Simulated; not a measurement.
# CB2TbOs2, PBE: a self-consistent calculation at fixed positions

Program: an electronic-structure code (development build), plane waves with its own PAW datasets. The cell is a slab in vacuum. It was generated, and needn't be a real material.

## Input

Lengths are in Å, energies in eV and positions fractional. Keys for the starting density, mixing and convergence are left out.

```yaml
crystal:
  lattice:
    - [3.718141, 0.0, 0.0]
    - [0.035131, -3.737746, 0.0]
    - [0.0, 0.0, 16.780783]
  atoms:
    - { symbol: C, position: [0.181986, 0.212329, 0.1324] }
    - { symbol: B, position: [0.199126, 0.182644, 0.031485] }
    - { symbol: B, position: [0.183276, 0.177068, 0.219661] }
    - { symbol: Tb, position: [0.688423, 0.717653, 0.128838] }
    - { symbol: Os, position: [0.701831, 0.196136, 0.282583] }
    - { symbol: Os, position: [0.190395, 0.64755, 0.283158] }
kpoints:
  mp_grid: { grid: [5, 5, 1], shift: [0.5, 0.0, 0.0] }
magnetization:
  spin_polarized: false
scf:
  occupations: { method: fermi_dirac }
  lower_state_search: "off"
hamiltonian:
  pseudopotentials: { kind: paw }
  xc: pbe
basis:
  ecutwfc: 420
```

## Result

- Free energy: -33265.0388 eV per cell, -5544.1731 eV per atom (its zero depends on the PAW datasets)
- Energy extrapolated to zero smearing: -33264.5953 eV per cell
- Valence electrons: 61
- k-points at the start of the run: 13
- Spin: not polarised

Electrons near each atom are the smooth valence density's integral over a sphere (radii in Å: C 1.06, B 1.15, Tb 1.40, Os 1.40). The spheres may overlap, only waves up to 11 Å⁻¹ are summed, and the values aren't ionic charges.

| Atom | Electrons |
|---|---|
| C 1 | 4.02 |
| B 2 | 2.36 |
| B 3 | 3.85 |
| Tb 4 | 16.84 |
| Os 5 | 15.06 |
| Os 6 | 15.04 |

Long-wave Fourier components of the smooth valence density, as its integral over the cell times exp(-iG·r), in electrons:

| h k l | d, Å | Re | Im |
|---|---|---|---|
| 0 0 1 | 16.781 | 12.5 | -50.4 |
| 0 0 2 | 8.390 | -28.3 | -11.4 |
| 0 0 3 | 5.594 | 1.18 | 10.1 |
| 0 0 4 | 4.195 | 1.55 | -15.0 |
| 0 1 0 | 3.738 | -3.43 | 5.51 |
| 1 0 0 | 3.718 | -1.82 | 6.72 |
| 0 1 1 | 3.648 | 4.06 | 8.90 |
| 0 1 -1 | 3.648 | -3.86 | 2.12 |
| 1 0 1 | 3.630 | 3.18 | 5.96 |
| 1 0 -1 | 3.630 | -7.48 | 3.54 |
| 0 1 2 | 3.414 | 11.8 | 1.31 |
| 0 1 -2 | 3.414 | -6.70 | 0.78 |
| 1 0 2 | 3.399 | 7.45 | 2.91 |
| 1 0 -2 | 3.399 | -8.80 | -4.15 |

This state isn't known to be the ground state.
